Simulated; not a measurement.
# C4O8, PBE: a self-consistent calculation at fixed positions

Program: an electronic-structure code (development build), plane waves with its own PAW datasets. The cell is strained, with displaced atoms. It was generated, and needn't be a real material.

## Input

Lengths are in Å, energies in eV and positions fractional. Keys for the starting density, mixing and convergence are left out.

```yaml
crystal:
  lattice:
    - [5.67132853, -0.0101942, -0.04829901]
    - [-0.0101942, 5.70358576, -0.00031683]
    - [-0.04829901, -0.00031683, 5.73220063]
  atoms:
    - { symbol: C, position: [0.99280793, 0.00324453, 0.00316698] }
    - { symbol: C, position: [0.50074198, 0.99833574, 0.49503251] }
    - { symbol: C, position: [0.4866444, 0.50430176, 0.00210713] }
    - { symbol: C, position: [0.99886191, 0.49438722, 0.49012867] }
    - { symbol: O, position: [0.11507206, 0.11537257, 0.11121025] }
    - { symbol: O, position: [0.38562285, 0.90824436, 0.61858983] }
    - { symbol: O, position: [0.60583989, 0.39111582, 0.89792632] }
    - { symbol: O, position: [0.88157776, 0.58843209, 0.38212179] }
    - { symbol: O, position: [0.89122843, 0.89940938, 0.89269447] }
    - { symbol: O, position: [0.61573573, 0.11499307, 0.38568578] }
    - { symbol: O, position: [0.38602262, 0.5885028, 0.10388437] }
    - { symbol: O, position: [0.10893235, 0.39660515, 0.615335] }
kpoints:
  mp_grid: { grid: [3, 3, 3], shift: [0.0, 0.0, 0.5] }
magnetization:
  spin_polarized: false
scf:
  occupations: { method: fermi_dirac }
  lower_state_search: "off"
hamiltonian:
  pseudopotentials: { kind: paw }
  xc: pbe
basis:
  ecutwfc: 420
```

## Result

- Free energy: -5532.4278 eV per cell, -461.0357 eV per atom (its zero depends on the PAW datasets)
- Energy extrapolated to zero smearing: -5532.4278 eV per cell
- Valence electrons: 64
- k-points at the start of the run: 14
- Spin: not polarised

Electrons near each atom are the smooth valence density's integral over a sphere (radii in Å: C 1.06, O 0.95). The spheres may overlap, only waves up to 11 Å⁻¹ are summed, and the values aren't ionic charges.

| Atom | Electrons |
|---|---|
| C 1 | 7.01 |
| C 2 | 6.58 |
| C 3 | 7.55 |
| C 4 | 7.05 |
| O 5 | 6.12 |
| O 6 | 6.15 |
| O 7 | 6.15 |
| O 8 | 6.27 |
| O 9 | 6.30 |
| O 10 | 6.09 |
| O 11 | 6.50 |
| O 12 | 6.17 |

Long-wave Fourier components of the smooth valence density, as its integral over the cell times exp(-iG·r), in electrons:

| h k l | d, Å | Re | Im |
|---|---|---|---|
| 0 0 1 | 5.732 | 0.98 | -0.46 |
| 0 1 0 | 5.704 | -0.74 | -2.24 |
| 1 0 0 | 5.671 | -0.03 | -0.16 |
| 1 0 -1 | 4.066 | -1.19 | -0.32 |
| 0 1 -1 | 4.043 | 0.44 | -0.80 |
| 0 1 1 | 4.043 | -0.99 | 1.17 |
| 1 -1 0 | 4.029 | 0.12 | 0.00 |
| 1 1 0 | 4.014 | -0.03 | 0.23 |
| 1 0 1 | 3.997 | 0.53 | -0.73 |
| 1 -1 -1 | 3.314 | 27.1 | 0.83 |
| 1 1 -1 | 3.307 | 26.1 | 1.26 |
| 1 -1 1 | 3.278 | 26.4 | 0.62 |
| 1 1 1 | 3.269 | 25.8 | 1.24 |
| 0 0 2 | 2.866 | 13.7 | 0.12 |

This state isn't known to be the ground state.
